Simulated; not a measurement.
# Bi3Ba2, r2SCAN: a self-consistent calculation at fixed positions

Program: an electronic-structure code (development build), plane waves with its own PAW datasets. The cell matches entry 4311686 of the Crystallography Open Database, at 0.988 times its volume per atom.

## Input

Lengths are in Å, energies in eV and positions fractional. Keys for the starting density, mixing and convergence are left out.

```yaml
crystal:
  lattice:
    - [-2.39933658, 3.97798114, 4.97036022]
    - [2.39933658, -3.97798114, 4.97036022]
    - [2.39933658, 3.97798114, -4.97036022]
  atoms:
    - { symbol: Bi, position: [0.0, 0.0, 0.0] }
    - { symbol: Bi, position: [0.7032, 0.5, 0.2032] }
    - { symbol: Bi, position: [0.2968, 0.5, 0.7968] }
    - { symbol: Ba, position: [0.7245, 0.2245, 0.5] }
    - { symbol: Ba, position: [0.2755, 0.7755, 0.5] }
kpoints:
  mp_grid: { grid: [3, 4, 5], shift: [0.0, 0.0, 0.0] }
magnetization:
  spin_polarized: true
scf:
  occupations: { method: fermi_dirac }
hamiltonian:
  pseudopotentials: { kind: paw }
  xc: r2scan
basis:
  ecutwfc: 500
```

## Result

- Free energy: -49166.7550 eV per cell, -9833.3510 eV per atom (its zero depends on the PAW datasets)
- Energy extrapolated to zero smearing: -49166.7229 eV per cell
- Valence electrons: 65
- k-points at the start of the run: 31
- Spin: collinear, with every site's spin moment under 0.01 μB

Electrons near each atom are the smooth valence density's integral over a sphere (radii in Å: Bi 1.40, Ba 1.40). The spheres may overlap, only waves up to 11 Å⁻¹ are summed, and the values aren't ionic charges.

| Atom | Electrons |
|---|---|
| Bi 1 | 12.83 |
| Bi 2 | 12.93 |
| Bi 3 | 12.93 |
| Ba 4 | 7.36 |
| Ba 5 | 7.36 |

Long-wave Fourier components of the smooth valence density, as its integral over the cell times exp(-iG·r), in electrons:

| h k l | d, Å | Re | Im |
|---|---|---|---|
| 0 1 -1 | 6.212 | 2.96 | 0.00 |
| 1 0 0 | 6.212 | 2.96 | 0.00 |
| 1 1 -1 | 4.970 | 22.8 | 0.00 |
| 0 1 0 | 4.322 | -9.07 | 0.00 |
| 1 0 -1 | 4.322 | -9.07 | 0.00 |
| 0 0 1 | 4.109 | 5.95 | 0.00 |
| 1 -1 0 | 4.109 | 5.96 | 0.00 |
| 1 -1 1 | 3.978 | 3.37 | 0.00 |
| 0 2 -1 | 3.167 | 20.3 | 0.00 |
| 1 1 0 | 3.167 | 20.3 | 0.00 |
| 1 1 -2 | 3.167 | 20.3 | 0.00 |
| 2 0 -1 | 3.167 | 20.3 | 0.00 |
| 0 2 -2 | 3.106 | -12.4 | 0.00 |
| 2 0 0 | 3.106 | -12.4 | 0.00 |

This state isn't known to be the ground state.
